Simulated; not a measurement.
# Ag6Sn2, PBE: a self-consistent calculation at fixed positions

Program: an electronic-structure code (development build), plane waves with its own PAW datasets. The cell is disordered. It was generated, and needn't be a real material.

## Input

Lengths are in Å, energies in eV and positions fractional. Keys for the starting density, mixing and convergence are left out.

```yaml
crystal:
  lattice:
    - [5.469293, -1.311965, 0.840663]
    - [-0.387387, 5.634177, 0.529244]
    - [0.903399, -0.711832, 5.35672]
  atoms:
    - { symbol: Ag, position: [0.029367, 0.313672, 0.139677] }
    - { symbol: Ag, position: [0.669116, 0.894267, 0.403107] }
    - { symbol: Ag, position: [0.454887, 0.166002, 0.148697] }
    - { symbol: Ag, position: [0.888645, 0.213902, 0.708235] }
    - { symbol: Ag, position: [0.560484, 0.41019, 0.56249] }
    - { symbol: Ag, position: [0.611487, 0.747557, 0.934587] }
    - { symbol: Sn, position: [0.170403, 0.656555, 0.452297] }
    - { symbol: Sn, position: [0.188312, 0.96546, 0.826188] }
kpoints:
  mp_grid: { grid: [4, 4, 4], shift: [0.0, 0.0, 0.0] }
magnetization:
  spin_polarized: false
scf:
  occupations: { method: fermi_dirac }
  lower_state_search: "off"
hamiltonian:
  pseudopotentials: { kind: paw }
  xc: pbe
basis:
  ecutwfc: 420
```

## Result

- Free energy: -57589.8300 eV per cell, -7198.7287 eV per atom (its zero depends on the PAW datasets)
- Energy extrapolated to zero smearing: -57589.7931 eV per cell
- Valence electrons: 142
- k-points at the start of the run: 36
- Spin: not polarised

Electrons near each atom are the smooth valence density's integral over a sphere (radii in Å: Ag 1.40, Sn 1.40). The spheres may overlap, only waves up to 11 Å⁻¹ are summed, and the values aren't ionic charges.

| Atom | Electrons |
|---|---|
| Ag 1 | 18.15 |
| Ag 2 | 18.16 |
| Ag 3 | 18.10 |
| Ag 4 | 18.20 |
| Ag 5 | 18.09 |
| Ag 6 | 18.05 |
| Sn 7 | 12.34 |
| Sn 8 | 12.36 |

Long-wave Fourier components of the smooth valence density, as its integral over the cell times exp(-iG·r), in electrons:

| h k l | d, Å | Re | Im |
|---|---|---|---|
| 0 1 0 | 5.437 | 9.27 | -15.7 |
| 0 0 1 | 5.160 | -3.19 | 0.19 |
| 1 0 0 | 5.146 | -13.1 | 13.5 |
| 1 0 1 | 4.462 | -4.40 | -2.10 |
| 1 -1 0 | 4.407 | -1.14 | 18.9 |
| 1 -1 1 | 3.850 | 10.9 | 10.3 |
| 0 1 1 | 3.838 | 7.28 | -5.70 |
| 0 1 -1 | 3.654 | 14.7 | -5.97 |
| 1 1 0 | 3.303 | -5.07 | -12.3 |
| 1 0 -1 | 3.156 | 9.83 | -15.0 |
| 1 1 1 | 3.152 | -3.25 | 9.28 |
| 1 -1 -1 | 3.006 | 2.15 | -6.36 |
| 1 -2 0 | 2.743 | 8.35 | -7.52 |
| 0 2 0 | 2.719 | -24.4 | 10.9 |

This state isn't known to be the ground state.
